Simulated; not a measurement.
# Hg2Cl2, PBE: a self-consistent calculation at fixed positions

Program: an electronic-structure code (development build), plane waves with its own PAW datasets. The cell matches entry 1011076 of the Crystallography Open Database, at 1.016 times its volume per atom.

## Input

Lengths are in Å, energies in eV and positions fractional. Keys for the starting density, mixing and convergence are left out.

```yaml
crystal:
  lattice:
    - [0.0, 4.49426, 0.0]
    - [4.49426, 0.0, 0.0]
    - [2.24713, 2.24713, -5.474551]
  atoms:
    - { symbol: Hg, position: [0.116, 0.116, 0.768] }
    - { symbol: Hg, position: [0.884, 0.884, 0.232] }
    - { symbol: Cl, position: [0.347, 0.347, 0.306] }
    - { symbol: Cl, position: [0.653, 0.653, 0.694] }
kpoints:
  mp_grid: { grid: [4, 4, 4], shift: [0.0, 0.0, 0.0] }
magnetization:
  spin_polarized: false
scf:
  occupations: { method: fermi_dirac }
  lower_state_search: "off"
hamiltonian:
  pseudopotentials: { kind: paw }
  xc: pbe
basis:
  ecutwfc: 420
```

## Result

- Free energy: -29788.0398 eV per cell, -7447.0100 eV per atom (its zero depends on the PAW datasets)
- Energy extrapolated to zero smearing: -29788.0398 eV per cell
- Valence electrons: 54
- k-points at the start of the run: 13
- Spin: not polarised

Electrons near each atom are the smooth valence density's integral over a sphere (radii in Å: Hg 1.40, Cl 1.28). The spheres may overlap, only waves up to 11 Å⁻¹ are summed, and the values aren't ionic charges.

| Atom | Electrons |
|---|---|
| Hg 1 | 18.52 |
| Hg 2 | 18.52 |
| Cl 3 | 6.16 |
| Cl 4 | 6.16 |

Long-wave Fourier components of the smooth valence density, as its integral over the cell times exp(-iG·r), in electrons:

| h k l | d, Å | Re | Im |
|---|---|---|---|
| 0 1 0 | 4.158 | 17.3 | 0.00 |
| 0 1 1 | 4.158 | 17.3 | 0.00 |
| 1 0 0 | 4.158 | 17.3 | 0.00 |
| 1 0 1 | 4.158 | 17.3 | 0.00 |
| 1 1 1 | 3.178 | 33.7 | 0.00 |
| 1 -1 0 | 3.178 | 33.7 | 0.00 |
| 0 1 2 | 2.833 | -7.34 | 0.00 |
| 0 1 -1 | 2.833 | -7.34 | 0.00 |
| 1 0 2 | 2.833 | -7.34 | 0.00 |
| 1 0 -1 | 2.833 | -7.34 | 0.00 |
| 1 1 0 | 2.748 | 0.59 | 0.00 |
| 1 1 2 | 2.748 | 0.59 | 0.00 |
| 1 -1 1 | 2.748 | 0.59 | 0.00 |
| 1 -1 -1 | 2.748 | 0.59 | 0.00 |

This state isn't known to be the ground state.
